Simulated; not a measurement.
# Pd2YbSi2, a composed functional: a self-consistent calculation at fixed positions

Program: an electronic-structure code (development build), plane waves with its own PAW datasets. The cell is disordered. It was generated, and needn't be a real material.

## Input

Lengths are in Å, energies in eV and positions fractional. Keys for the starting density, mixing and convergence are left out.

```yaml
crystal:
  lattice:
    - [4.751574, 0.056769, -1.587623]
    - [0.685523, 3.947055, -0.053934]
    - [-0.17364, 0.298764, 5.001902]
  atoms:
    - { symbol: Pd, position: [0.479268, 0.932479, 0.330948] }
    - { symbol: Pd, position: [0.261497, 0.959438, 0.732825] }
    - { symbol: Yb, position: [0.894161, 0.807623, 0.040007] }
    - { symbol: Si, position: [0.941261, 0.519627, 0.565326] }
    - { symbol: Si, position: [0.495203, 0.398268, 0.007359] }
kpoints:
  mp_grid: { grid: [4, 5, 4], shift: [0.5, 0.0, 0.5] }
magnetization:
  spin_polarized: false
scf:
  occupations: { method: fermi_dirac }
  lower_state_search: "off"
hamiltonian:
  pseudopotentials: { kind: paw }
  xc: { exchange: pbe, correlation: vwn5 }
basis:
  ecutwfc: 420
```

## Result

- Free energy: -29229.1845 eV per cell, -5845.8369 eV per atom (its zero depends on the PAW datasets)
- Energy extrapolated to zero smearing: -29229.1219 eV per cell
- Valence electrons: 68
- k-points at the start of the run: 40
- Spin: not polarised

Electrons near each atom are the smooth valence density's integral over a sphere (radii in Å: Pd 1.40, Yb 1.40, Si 1.40). The spheres may overlap, only waves up to 11 Å⁻¹ are summed, and the values aren't ionic charges.

| Atom | Electrons |
|---|---|
| Pd 1 | 17.45 |
| Pd 2 | 17.61 |
| Yb 3 | 22.25 |
| Si 4 | 3.41 |
| Si 5 | 3.50 |

Long-wave Fourier components of the smooth valence density, as its integral over the cell times exp(-iG·r), in electrons:

| h k l | d, Å | Re | Im |
|---|---|---|---|
| 0 0 1 | 4.671 | 10.7 | -2.33 |
| 1 0 0 | 4.597 | -0.26 | -3.57 |
| 1 0 -1 | 4.100 | 2.67 | 4.82 |
| 0 1 0 | 3.919 | 29.2 | 25.9 |
| 1 1 0 | 3.338 | -13.9 | -1.89 |
| 0 1 1 | 3.179 | 4.49 | 11.7 |
| 1 1 -1 | 2.963 | -8.38 | 8.61 |
| 0 1 -1 | 2.852 | -5.41 | 11.2 |
| 1 0 1 | 2.808 | 27.8 | 17.1 |
| 1 -1 0 | 2.720 | -0.54 | -15.9 |
| 1 -1 -1 | 2.719 | 8.33 | -10.3 |
| 1 1 1 | 2.522 | 9.36 | 27.6 |
| 1 0 -2 | 2.474 | 12.0 | 31.9 |
| 2 0 -1 | 2.441 | -4.26 | 30.0 |

This state isn't known to be the ground state.
